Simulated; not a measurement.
# Ge2Rh2Tb, r2SCAN: a self-consistent calculation at fixed positions

Program: an electronic-structure code (development build), plane waves with its own PAW datasets. The cell matches entry 1538021 of the Crystallography Open Database, at 1.008 times its volume per atom.

## Input

Lengths are in Å, energies in eV and positions fractional. Keys for the starting density, mixing and convergence are left out.

```yaml
crystal:
  lattice:
    - [0.0, 4.128346, 0.0]
    - [4.128346, 0.0, 0.0]
    - [2.064173, 2.064173, -5.152914]
  atoms:
    - { symbol: Ge, position: [0.38, 0.38, 0.24] }
    - { symbol: Ge, position: [0.62, 0.62, 0.76] }
    - { symbol: Rh, position: [0.75, 0.25, 0.5] }
    - { symbol: Rh, position: [0.25, 0.75, 0.5] }
    - { symbol: Tb, position: [0.0, 0.0, 0.0] }
kpoints:
  mp_grid: { grid: [5, 5, 4], shift: [0.5, 0.5, 0.5] }
magnetization:
  spin_polarized: false
scf:
  occupations: { method: fermi_dirac }
  lower_state_search: standard
hamiltonian:
  pseudopotentials: { kind: paw }
  xc: r2scan
basis:
  ecutwfc: 500
```

## Result

- Free energy: -31392.4274 eV per cell, -6278.4855 eV per atom (its zero depends on the PAW datasets)
- Energy extrapolated to zero smearing: -31392.3473 eV per cell
- Valence electrons: 81
- k-points at the start of the run: 50 (the crystal's symmetry wasn't imposed)
- Spin: not polarised

Electrons near each atom are the smooth valence density's integral over a sphere (radii in Å: Ge 1.40, Rh 1.40, Tb 1.40). The spheres may overlap, only waves up to 11 Å⁻¹ are summed, and the values aren't ionic charges.

| Atom | Electrons |
|---|---|
| Ge 1 | 13.45 |
| Ge 2 | 13.45 |
| Rh 3 | 16.48 |
| Rh 4 | 16.48 |
| Tb 5 | 16.86 |

Long-wave Fourier components of the smooth valence density, as its integral over the cell times exp(-iG·r), in electrons:

| h k l | d, Å | Re | Im |
|---|---|---|---|
| 0 0 1 | 5.153 | -11.8 | 0.00 |
| 0 1 0 | 3.832 | -2.34 | 0.00 |
| 0 1 1 | 3.832 | -2.34 | 0.00 |
| 1 0 0 | 3.832 | -2.34 | 0.00 |
| 1 0 1 | 3.832 | -2.34 | 0.00 |
| 1 1 1 | 2.919 | 9.38 | 0.00 |
| 1 -1 0 | 2.919 | 9.38 | 0.00 |
| 0 1 2 | 2.641 | 21.8 | 0.00 |
| 0 1 -1 | 2.641 | 21.8 | 0.00 |
| 1 0 2 | 2.641 | 21.8 | 0.00 |
| 1 0 -1 | 2.641 | 21.8 | 0.00 |
| 0 0 2 | 2.576 | 11.0 | 0.00 |
| 1 1 0 | 2.540 | 29.4 | 0.00 |
| 1 1 2 | 2.540 | 29.4 | 0.00 |

This state isn't known to be the ground state.
